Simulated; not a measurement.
# F6NiZr, PBEsol +U with spin-orbit coupling: a self-consistent calculation at fixed positions

Program: an electronic-structure code (development build), plane waves with its own PAW datasets. The cell is a known structure type with other elements put in, at an estimated volume. It was generated, and needn't be a real material.

## Input

Lengths are in Å, energies in eV and positions fractional. Keys for the starting density, mixing and convergence are left out.

```yaml
crystal:
  lattice:
    - [0.0, 3.97036293, 3.97036293]
    - [3.97036293, 0.0, 3.97036293]
    - [3.97036293, 3.97036293, 0.0]
  atoms:
    - { symbol: F, position: [0.24491, 0.24491, 0.75509] }
    - { symbol: F, position: [0.75509, 0.75509, 0.24491] }
    - { symbol: F, position: [0.75509, 0.24491, 0.24491] }
    - { symbol: F, position: [0.24491, 0.75509, 0.75509] }
    - { symbol: F, position: [0.24491, 0.75509, 0.24491] }
    - { symbol: F, position: [0.75509, 0.24491, 0.75509] }
    - { symbol: Ni, position: [0.5, 0.5, 0.5], spin: 2, spin_axis: [0.95272, -0.27463, 0.13001] }
    - { symbol: Zr, position: [0.0, 0.0, 0.0] }
kpoints:
  mp_grid: { grid: [4, 4, 4], shift: [0.0, 0.0, 0.0] }
magnetization:
  noncollinear: true
  spin_orbit: true
scf:
  occupations: { method: fermi_dirac }
hamiltonian:
  pseudopotentials: { kind: paw_fr }
  xc: pbesol
  hubbard:
    projectors: all-electron-ortho-atomic
    sites: [{ species: Ni, l: d, u_eff: 3.78 }]
basis:
  ecutwfc: 420
```

## Result

- Free energy: -14743.3948 eV per cell, -1842.9244 eV per atom (its zero depends on the PAW datasets)
- Energy extrapolated to zero smearing: -14743.3948 eV per cell
- Valence electrons: 72
- k-points at the start of the run: 36
- Spin: spinor wavefunctions
- Total spin moment of the cell: about (1.9, -0.6, 0.3) μB

Electrons near each atom are the smooth valence density's integral over a sphere (radii in Å: F 0.96, Ni 1.38, Zr 1.40). The spheres may overlap, only waves up to 11 Å⁻¹ are summed, and the values aren't ionic charges. The spin moments are the program's own, under a smooth weight round each atom that overlaps its neighbours', so an atom can show some of a neighbour's spin and they needn't add up to the total.

| Atom | Electrons | Spin moment (x, y, z), μB |
|---|---|---|
| F 1 | 6.76 | 0.08, -0.02, 0.01 |
| F 2 | 6.76 | 0.08, -0.02, 0.01 |
| F 3 | 6.76 | 0.08, -0.02, 0.01 |
| F 4 | 6.76 | 0.08, -0.02, 0.01 |
| F 5 | 6.76 | 0.08, -0.02, 0.01 |
| F 6 | 6.76 | 0.08, -0.02, 0.01 |
| Ni 7 | 17.38 | 1.66, -0.48, 0.23 |
| Zr 8 | 11.03 | 0.02, -0.01, 0.00 |

Eigenvalues of the Hubbard occupation matrices (spin and orbital together):

- Ni 7 3d: 0.11 0.11 1.00 1.00 1.00 1.00 1.00 1.00 1.00 1.00

Long-wave Fourier components of the smooth valence density, as its integral over the cell times exp(-iG·r), in electrons:

| h k l | d, Å | Re | Im |
|---|---|---|---|
| 1 1 1 | 4.585 | -5.95 | 0.00 |
| 0 0 1 | 4.585 | -5.95 | 0.00 |
| 0 1 0 | 4.585 | -5.95 | 0.00 |
| 1 0 0 | 4.585 | -5.95 | 0.00 |
| 0 1 1 | 3.970 | 34.5 | 0.00 |
| 1 0 1 | 3.970 | 34.5 | 0.00 |
| 1 1 0 | 3.970 | 34.5 | 0.00 |
| 0 1 -1 | 2.808 | 7.83 | 0.00 |
| 1 0 -1 | 2.808 | 7.83 | 0.00 |
| 1 1 2 | 2.808 | 7.83 | 0.00 |
| 1 2 1 | 2.808 | 7.83 | 0.00 |
| 1 -1 0 | 2.808 | 7.83 | 0.00 |
| 2 1 1 | 2.808 | 7.83 | 0.00 |
| 0 1 2 | 2.394 | -7.79 | 0.00 |

This state isn't known to be the ground state.
